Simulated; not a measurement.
# CuZr2Ge3, PBEsol with spin-orbit coupling: a self-consistent calculation at fixed positions

Program: an electronic-structure code (development build), plane waves with its own PAW datasets. The cell is a known structure type with other elements put in, at an estimated volume. It was generated, and needn't be a real material.

## Input

Lengths are in Å, energies in eV and positions fractional. Keys for the starting density, mixing and convergence are left out.

```yaml
crystal:
  lattice:
    - [3.56842864, 0.0, 0.0]
    - [0.0, 3.56842864, 0.0]
    - [0.0, 0.0, 7.87609856]
  atoms:
    - { symbol: Cu, position: [0.0, 0.0, 0.0], spin: 1, spin_axis: [1.0, 0.0, 0.0] }
    - { symbol: Zr, position: [0.0, 0.5, 0.7365] }
    - { symbol: Zr, position: [0.5, 0.0, 0.2635] }
    - { symbol: Ge, position: [0.5, 0.5, 0.0] }
    - { symbol: Ge, position: [0.0, 0.5, 0.3835] }
    - { symbol: Ge, position: [0.5, 0.0, 0.6165] }
kpoints:
  mp_grid: { grid: [5, 5, 3], shift: [0.5, 0.5, 0.5] }
magnetization:
  noncollinear: true
  spin_orbit: true
scf:
  occupations: { method: gaussian, width: 0.0306 }
hamiltonian:
  pseudopotentials: { kind: paw_fr }
  xc: pbesol
basis:
  ecutwfc: 420
```

## Result

- Free energy: -27609.7466 eV per cell, -4601.6244 eV per atom (its zero depends on the PAW datasets)
- Energy extrapolated to zero smearing: -27609.7440 eV per cell
- Valence electrons: 85
- k-points at the start of the run: 30
- Spin: spinor wavefunctions
- Total spin moment of the cell: about (0.1, 0.0, 0.0) μB

Electrons near each atom are the smooth valence density's integral over a sphere (radii in Å: Cu 1.40, Zr 1.40, Ge 1.40). The spheres may overlap, only waves up to 11 Å⁻¹ are summed, and the values aren't ionic charges. The spin moments are the program's own, under a smooth weight round each atom that overlaps its neighbours', so an atom can show some of a neighbour's spin and they needn't add up to the total.

| Atom | Electrons | Spin moment (x, y, z), μB |
|---|---|---|
| Cu 1 | 18.81 | 0.01, 0.00, 0.00 |
| Zr 2 | 10.29 | 0.01, 0.00, 0.00 |
| Zr 3 | 10.29 | 0.01, 0.00, 0.00 |
| Ge 4 | 13.26 | 0.01, 0.00, 0.00 |
| Ge 5 | 13.18 | 0.01, 0.00, 0.00 |
| Ge 6 | 13.18 | 0.01, 0.00, 0.00 |

Long-wave Fourier components of the smooth valence density, as its integral over the cell times exp(-iG·r), in electrons:

| h k l | d, Å | Re | Im |
|---|---|---|---|
| 0 0 1 | 7.876 | 9.95 | 0.00 |
| 0 0 2 | 3.938 | 14.1 | 0.00 |
| 0 1 0 | 3.568 | 4.94 | 0.00 |
| 1 0 0 | 3.568 | 4.94 | 0.00 |
| 0 1 1 | 3.250 | 4.89 | 0.67 |
| 0 1 -1 | 3.250 | 4.89 | -0.67 |
| 1 0 1 | 3.250 | 4.89 | -0.67 |
| 1 0 -1 | 3.250 | 4.89 | 0.67 |
| 0 1 2 | 2.644 | 4.71 | -16.1 |
| 0 1 -2 | 2.644 | 4.71 | 16.1 |
| 1 0 2 | 2.644 | 4.71 | 16.1 |
| 1 0 -2 | 2.644 | 4.71 | -16.1 |
| 0 0 3 | 2.625 | 35.5 | 0.00 |
| 1 1 0 | 2.523 | -4.67 | 0.00 |

This state isn't known to be the ground state.
